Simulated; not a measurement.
# Zn3Pb2Ba2PtF6, BLYP: a self-consistent calculation at fixed positions

Program: an electronic-structure code (development build), plane waves with its own PAW datasets. The cell is a stack of two films. It was generated, and needn't be a real material.

## Input

Lengths are in Å, energies in eV and positions fractional. Keys for the starting density, mixing and convergence are left out.

```yaml
crystal:
  lattice:
    - [4.89317, 0.005666, 0.118355]
    - [-2.451787, -4.490668, -0.023058]
    - [0.34055, -0.113156, 14.073549]
  atoms:
    - { symbol: Zn, position: [0.247703, 0.126847, 0.082232] }
    - { symbol: Zn, position: [0.909304, 0.452418, 0.39416] }
    - { symbol: Pb, position: [0.250262, 0.090117, 0.39583] }
    - { symbol: Pb, position: [0.90748, 0.433826, 0.085198] }
    - { symbol: Ba, position: [0.569863, 0.774713, 0.231339] }
    - { symbol: Ba, position: [0.572834, 0.769602, 0.549042] }
    - { symbol: Pt, position: [0.416321, 0.959485, 0.874332] }
    - { symbol: F, position: [0.524899, 0.815109, 0.759673] }
    - { symbol: F, position: [0.370426, 0.653347, 0.945732] }
    - { symbol: F, position: [0.967273, 0.731696, 0.831441] }
    - { symbol: F, position: [0.955068, 0.408884, 0.675114] }
    - { symbol: F, position: [0.446147, 0.276505, 0.802046] }
    - { symbol: F, position: [0.824878, 0.205058, 0.91791] }
    - { symbol: Zn, position: [0.713285, 0.601623, 0.716132] }
kpoints:
  mp_grid: { grid: [4, 4, 2], shift: [0.0, 0.0, 0.5] }
magnetization:
  spin_polarized: false
scf:
  occupations: { method: fermi_dirac }
  lower_state_search: "off"
hamiltonian:
  pseudopotentials: { kind: paw }
  xc: blyp
basis:
  ecutwfc: 420
```

## Result

- Free energy: -63203.0179 eV per cell, -4514.5013 eV per atom (its zero depends on the PAW datasets)
- Energy extrapolated to zero smearing: -63202.9348 eV per cell
- Valence electrons: 144
- k-points at the start of the run: 16
- Spin: not polarised

Electrons near each atom are the smooth valence density's integral over a sphere (radii in Å: Zn 1.40, Pb 1.40, Ba 1.40, Pt 1.40, F 0.96). The spheres may overlap, only waves up to 11 Å⁻¹ are summed, and the values aren't ionic charges.

| Atom | Electrons |
|---|---|
| Zn 1 | 11.07 |
| Zn 2 | 11.11 |
| Pb 3 | 12.16 |
| Pb 4 | 12.00 |
| Ba 5 | 7.38 |
| Ba 6 | 7.36 |
| Pt 7 | 17.85 |
| F 8 | 6.80 |
| F 9 | 6.81 |
| F 10 | 6.71 |
| F 11 | 6.65 |
| F 12 | 6.82 |
| F 13 | 6.70 |
| Zn 14 | 11.98 |

Long-wave Fourier components of the smooth valence density, as its integral over the cell times exp(-iG·r), in electrons:

| h k l | d, Å | Re | Im |
|---|---|---|---|
| 0 0 1 | 14.060 | 19.4 | 20.8 |
| 0 0 2 | 7.030 | -4.89 | 23.1 |
| 0 0 3 | 4.687 | -4.97 | -26.7 |
| 0 1 0 | 4.487 | -2.46 | 2.49 |
| 1 -1 0 | 4.298 | -18.8 | -12.5 |
| 0 1 1 | 4.295 | -6.65 | -5.18 |
| 1 0 0 | 4.288 | -8.45 | 1.16 |
| 0 1 -1 | 4.255 | 25.2 | -2.47 |
| 1 0 1 | 4.160 | -17.2 | -26.3 |
| 1 -1 1 | 4.151 | -12.1 | -4.93 |
| 1 -1 -1 | 4.071 | -12.0 | 5.25 |
| 1 0 -1 | 4.045 | 3.98 | 8.00 |
| 0 1 2 | 3.811 | 4.27 | 3.98 |
| 0 1 -2 | 3.755 | 7.22 | -31.6 |

This state isn't known to be the ground state.
